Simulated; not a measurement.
# Cd2Cu2O6, PBE: a self-consistent calculation at fixed positions

Program: an electronic-structure code (development build), plane waves with its own PAW datasets. The cell is a known structure type with other elements put in, at an estimated volume. It was generated, and needn't be a real material.

## Input

Lengths are in Å, energies in eV and positions fractional. Keys for the starting density, mixing and convergence are left out.

```yaml
crystal:
  lattice:
    - [3.67735421, 0.0, 0.0]
    - [0.01977491, 7.35469066, 0.0]
    - [0.00988746, 0.00985983, 3.67732659]
  atoms:
    - { symbol: Cd, position: [0.0, 0.0, 0.0] }
    - { symbol: Cd, position: [0.0, 0.5, 0.0] }
    - { symbol: Cu, position: [0.4864, 0.2432, 0.4864] }
    - { symbol: Cu, position: [0.4864, 0.7432, 0.4864] }
    - { symbol: O, position: [0.5093, 0.25465, 0.0181] }
    - { symbol: O, position: [0.5093, 0.75465, 0.0181] }
    - { symbol: O, position: [0.0181, 0.25465, 0.5093] }
    - { symbol: O, position: [0.0181, 0.75465, 0.5093] }
    - { symbol: O, position: [0.5093, 0.00905, 0.5093] }
    - { symbol: O, position: [0.5093, 0.50905, 0.5093] }
kpoints:
  mp_grid: { grid: [5, 3, 5], shift: [0.0, 0.5, 0.0] }
magnetization:
  spin_polarized: true
  magnetic_field: 298.55
scf:
  occupations: { method: cold, width: 0.0587 }
hamiltonian:
  pseudopotentials: { kind: paw }
  xc: pbe
basis:
  ecutwfc: 420
```

## Result

- Free energy: -33150.3788 eV per cell, -3315.0379 eV per atom (its zero depends on the PAW datasets)
- Energy extrapolated to zero smearing: -33150.3787 eV per cell
- Valence electrons: 114
- k-points at the start of the run: 24
- Spin: collinear
- Total spin moment of the cell: about 0.6 μB

Electrons near each atom are the smooth valence density's integral over a sphere (radii in Å: Cd 1.40, Cu 1.40, O 0.95). The spheres may overlap, only waves up to 11 Å⁻¹ are summed, and the values aren't ionic charges. The spin moments are the program's own, from other spheres that don't overlap.

| Atom | Electrons | Spin moment, μB |
|---|---|---|
| Cd 1 | 18.42 | 0.00 |
| Cd 2 | 18.42 | 0.00 |
| Cu 3 | 20.90 | 0.01 |
| Cu 4 | 20.90 | 0.01 |
| O 5 | 5.68 | 0.08 |
| O 6 | 5.68 | 0.08 |
| O 7 | 5.68 | 0.08 |
| O 8 | 5.68 | 0.08 |
| O 9 | 5.68 | 0.11 |
| O 10 | 5.68 | 0.11 |

Long-wave Fourier components of the smooth valence density, as its integral over the cell times exp(-iG·r), in electrons:

| h k l | d, Å | Re | Im |
|---|---|---|---|
| 0 2 0 | 3.677 | -10.6 | -2.60 |
| 0 0 1 | 3.677 | -10.6 | -2.61 |
| 1 0 0 | 3.677 | -10.6 | -2.61 |
| 0 2 1 | 2.604 | 42.6 | 6.41 |
| 1 2 0 | 2.604 | 42.6 | 6.41 |
| 1 0 1 | 2.604 | 42.7 | 6.42 |
| 0 2 -1 | 2.597 | 42.8 | 0.00 |
| 1 -2 0 | 2.597 | 42.8 | 0.00 |
| 1 0 -1 | 2.597 | 42.8 | 0.00 |
| 1 2 1 | 2.129 | 16.2 | -10.5 |
| 1 -2 1 | 2.121 | 15.9 | -3.53 |
| 1 2 -1 | 2.121 | 15.9 | -3.53 |
| 1 -2 -1 | 2.121 | 15.9 | 3.53 |
| 0 4 0 | 1.839 | 53.1 | 1.14 |

This state isn't known to be the ground state.
